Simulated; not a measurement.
# B11, r2SCAN: a self-consistent calculation at fixed positions

Program: an electronic-structure code (development build), plane waves with its own PAW datasets. The cell is a crystal's, with a point defect. It was generated, and needn't be a real material.

## Input

Lengths are in Å, energies in eV and positions fractional. Keys for the starting density, mixing and convergence are left out.

```yaml
crystal:
  lattice:
    - [4.840616, 0.008904, 0.220033]
    - [-2.412597, 4.187217, -0.168305]
    - [0.182482, -2.851834, 4.080134]
  atoms:
    - { symbol: B, position: [0.010914, 0.662725, 0.67853] }
    - { symbol: B, position: [0.027677, 0.024147, 0.661506] }
    - { symbol: B, position: [0.65835, 0.650261, 0.683056] }
    - { symbol: B, position: [0.987974, 0.342183, 0.327672] }
    - { symbol: B, position: [0.37667, 0.344944, 0.33038] }
    - { symbol: B, position: [0.992879, 0.997967, 0.325415] }
    - { symbol: B, position: [0.232371, 0.448817, 0.065581] }
    - { symbol: B, position: [0.625961, 0.835837, 0.055055] }
    - { symbol: B, position: [0.77875, 0.141204, 0.929824] }
    - { symbol: B, position: [0.367178, 0.144912, 0.909447] }
    - { symbol: B, position: [0.7777, 0.530432, 0.884544] }
kpoints:
  mp_grid: { grid: [5, 5, 5], shift: [0.0, 0.5, 0.0] }
magnetization:
  spin_polarized: false
scf:
  occupations: { method: fermi_dirac, width: 0.0397 }
  lower_state_search: "off"
hamiltonian:
  pseudopotentials: { kind: paw }
  xc: r2scan
basis:
  ecutwfc: 500
```

## Result

- Free energy: -1716.8866 eV per cell, -156.0806 eV per atom (its zero depends on the PAW datasets)
- Energy extrapolated to zero smearing: -1716.8795 eV per cell
- Valence electrons: 33
- k-points at the start of the run: 63
- Spin: not polarised

Electrons near each atom are the smooth valence density's integral over a sphere (radii in Å: B 1.15). The spheres may overlap, only waves up to 11 Å⁻¹ are summed, and the values aren't ionic charges.

| Atom | Electrons |
|---|---|
| B 1 | 3.87 |
| B 2 | 3.70 |
| B 3 | 4.05 |
| B 4 | 3.78 |
| B 5 | 3.31 |
| B 6 | 3.45 |
| B 7 | 3.39 |
| B 8 | 3.58 |
| B 9 | 3.46 |
| B 10 | 3.39 |
| B 11 | 3.48 |

Long-wave Fourier components of the smooth valence density, as its integral over the cell times exp(-iG·r), in electrons:

| h k l | d, Å | Re | Im |
|---|---|---|---|
| 1 0 0 | 4.043 | 3.62 | 1.86 |
| 0 0 1 | 4.027 | 2.86 | 1.78 |
| 0 1 -1 | 3.994 | 4.01 | -1.10 |
| 1 -1 0 | 3.834 | 5.34 | 0.86 |
| 1 -1 1 | 3.593 | 2.91 | 1.34 |
| 0 1 0 | 3.398 | -0.77 | -1.42 |
| 1 0 -1 | 3.343 | -0.47 | 1.03 |
| 1 0 1 | 2.530 | -4.28 | 1.01 |
| 0 1 -2 | 2.484 | -3.27 | -0.84 |
| 1 1 -1 | 2.424 | -2.90 | 0.69 |
| 2 -1 0 | 2.413 | -1.23 | -0.46 |
| 1 -2 1 | 2.412 | -0.87 | -0.83 |
| 1 -1 -1 | 2.345 | -3.67 | 1.02 |
| 1 -1 2 | 2.181 | -0.13 | 0.55 |

This state isn't known to be the ground state.
